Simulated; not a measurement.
# Er2Ni4, PBE: a self-consistent calculation at fixed positions

Program: an electronic-structure code (development build), plane waves with its own PAW datasets. The cell is a known structure type with other elements put in, at an estimated volume. It was generated, and needn't be a real material.

## Input

Lengths are in Å, energies in eV and positions fractional. Keys for the starting density, mixing and convergence are left out.

```yaml
crystal:
  lattice:
    - [0.0, 3.84760099, 3.84760099]
    - [3.84760099, 0.0, 3.84760099]
    - [3.84760099, 3.84760099, 0.0]
  atoms:
    - { symbol: Er, position: [0.125, 0.125, 0.125] }
    - { symbol: Er, position: [0.875, 0.875, 0.875] }
    - { symbol: Ni, position: [0.5, 0.5, 0.5] }
    - { symbol: Ni, position: [0.0, 0.5, 0.5] }
    - { symbol: Ni, position: [0.5, 0.5, 0.0] }
    - { symbol: Ni, position: [0.5, 0.0, 0.5] }
kpoints:
  mp_grid: { grid: [4, 4, 4], shift: [0.0, 0.0, 0.0] }
magnetization:
  spin_polarized: true
scf:
  occupations: { method: fermi_dirac }
hamiltonian:
  pseudopotentials: { kind: paw }
  xc: pbe
basis:
  ecutwfc: 420
```

## Result

- Free energy: -47534.7006 eV per cell, -7922.4501 eV per atom (its zero depends on the PAW datasets)
- Energy extrapolated to zero smearing: -47534.4968 eV per cell
- Valence electrons: 116
- k-points at the start of the run: 36 (the crystal's symmetry wasn't imposed)
- Spin: collinear
- Total spin moment of the cell: about 5.4 μB

Electrons near each atom are the smooth valence density's integral over a sphere (radii in Å: Er 1.40, Ni 1.38). The spheres may overlap, only waves up to 11 Å⁻¹ are summed, and the values aren't ionic charges. The spin moments are the program's own, from other spheres that don't overlap.

| Atom | Electrons | Spin moment, μB |
|---|---|---|
| Er 1 | 19.87 | 2.54 |
| Er 2 | 19.87 | 2.54 |
| Ni 3 | 17.40 | 0.08 |
| Ni 4 | 17.40 | 0.08 |
| Ni 5 | 17.40 | 0.08 |
| Ni 6 | 17.40 | 0.08 |

Long-wave Fourier components of the smooth valence density, as its integral over the cell times exp(-iG·r), in electrons:

| h k l | d, Å | Re | Im |
|---|---|---|---|
| 0 0 1 | 4.443 | -6.52 | 0.00 |
| 0 1 0 | 4.443 | -6.52 | 0.00 |
| 1 0 0 | 4.443 | -6.52 | 0.00 |
| 1 1 1 | 4.443 | 6.52 | 0.00 |
| 1 2 1 | 2.721 | -27.0 | 0.00 |
| 2 1 1 | 2.721 | -27.0 | 0.00 |
| 0 1 -1 | 2.721 | 27.0 | 0.00 |
| 1 0 -1 | 2.721 | 27.0 | 0.00 |
| 1 1 2 | 2.721 | -27.0 | 0.00 |
| 1 -1 0 | 2.721 | 27.0 | 0.00 |
| 0 1 2 | 2.320 | -40.3 | 0.00 |
| 0 2 1 | 2.320 | -40.3 | 0.00 |
| 1 0 2 | 2.320 | -40.3 | 0.00 |
| 1 1 -1 | 2.320 | 40.3 | 0.00 |

This state isn't known to be the ground state. An open f shell has many self-consistent states, and a run often ends in a higher one.
